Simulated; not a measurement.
# Eu2Ir2Sn8, PBE: a self-consistent calculation at fixed positions

Program: an electronic-structure code (development build), plane waves with its own PAW datasets. The cell is a known structure type with other elements put in, then strained and with its atoms displaced. It was generated, and needn't be a real material.

## Input

Lengths are in Å, energies in eV and positions fractional. Keys for the starting density, mixing and convergence are left out.

```yaml
crystal:
  lattice:
    - [4.376116, -0.015519, -0.077885]
    - [2.217074, -8.402691, -0.139796]
    - [0.124728, -0.086382, -7.111384]
  atoms:
    - { symbol: Eu, position: [0.339283, 0.2465, 0.746811] }
    - { symbol: Eu, position: [0.624794, 0.730411, 0.231626] }
    - { symbol: Ir, position: [0.740122, 0.565924, 0.753498] }
    - { symbol: Ir, position: [0.319209, 0.446863, 0.275484] }
    - { symbol: Sn, position: [0.155494, 0.651691, 0.965078] }
    - { symbol: Sn, position: [0.772952, 0.383359, 0.475914] }
    - { symbol: Sn, position: [0.839624, 0.359521, 0.050442] }
    - { symbol: Sn, position: [0.155383, 0.627986, 0.55282] }
    - { symbol: Sn, position: [0.514511, 0.862592, 0.744406] }
    - { symbol: Sn, position: [0.461276, 0.090298, 0.221087] }
    - { symbol: Sn, position: [0.046183, 0.995118, 0.004487] }
    - { symbol: Sn, position: [0.004206, 0.011958, 0.486002] }
kpoints:
  mp_grid: { grid: [4, 2, 3], shift: [0.0, 0.5, 0.5] }
magnetization:
  spin_polarized: false
scf:
  occupations: { method: fermi_dirac }
  lower_state_search: "off"
hamiltonian:
  pseudopotentials: { kind: paw }
  xc: pbe
basis:
  ecutwfc: 420
```

## Result

- Free energy: -89585.6346 eV per cell, -7465.4695 eV per atom (its zero depends on the PAW datasets)
- Energy extrapolated to zero smearing: -89584.7951 eV per cell
- Valence electrons: 180
- k-points at the start of the run: 12
- Spin: not polarised

Electrons near each atom are the smooth valence density's integral over a sphere (radii in Å: Eu 1.40, Ir 1.40, Sn 1.40). The spheres may overlap, only waves up to 11 Å⁻¹ are summed, and the values aren't ionic charges.

| Atom | Electrons |
|---|---|
| Eu 1 | 14.83 |
| Eu 2 | 14.90 |
| Ir 3 | 16.38 |
| Ir 4 | 16.21 |
| Sn 5 | 12.51 |
| Sn 6 | 12.66 |
| Sn 7 | 12.41 |
| Sn 8 | 12.64 |
| Sn 9 | 12.47 |
| Sn 10 | 12.40 |
| Sn 11 | 12.45 |
| Sn 12 | 12.29 |

Long-wave Fourier components of the smooth valence density, as its integral over the cell times exp(-iG·r), in electrons:

| h k l | d, Å | Re | Im |
|---|---|---|---|
| 0 1 0 | 8.393 | -20.2 | 4.56 |
| 0 0 1 | 7.106 | 1.06 | 0.03 |
| 0 1 1 | 5.489 | -0.72 | 1.43 |
| 0 1 -1 | 5.361 | 12.3 | 4.66 |
| 1 1 0 | 4.239 | -3.44 | -8.97 |
| 1 0 0 | 4.226 | -2.95 | -3.48 |
| 0 2 0 | 4.197 | 13.2 | -4.78 |
| 1 1 1 | 3.707 | 5.20 | -12.5 |
| 1 0 1 | 3.678 | 1.88 | 4.14 |
| 0 2 1 | 3.652 | -1.82 | -10.3 |
| 1 0 -1 | 3.588 | 1.95 | -7.46 |
| 1 1 -1 | 3.578 | -12.0 | 2.61 |
| 0 2 -1 | 3.576 | -11.8 | 6.46 |
| 0 0 2 | 3.553 | -11.7 | -6.23 |

This state isn't known to be the ground state.
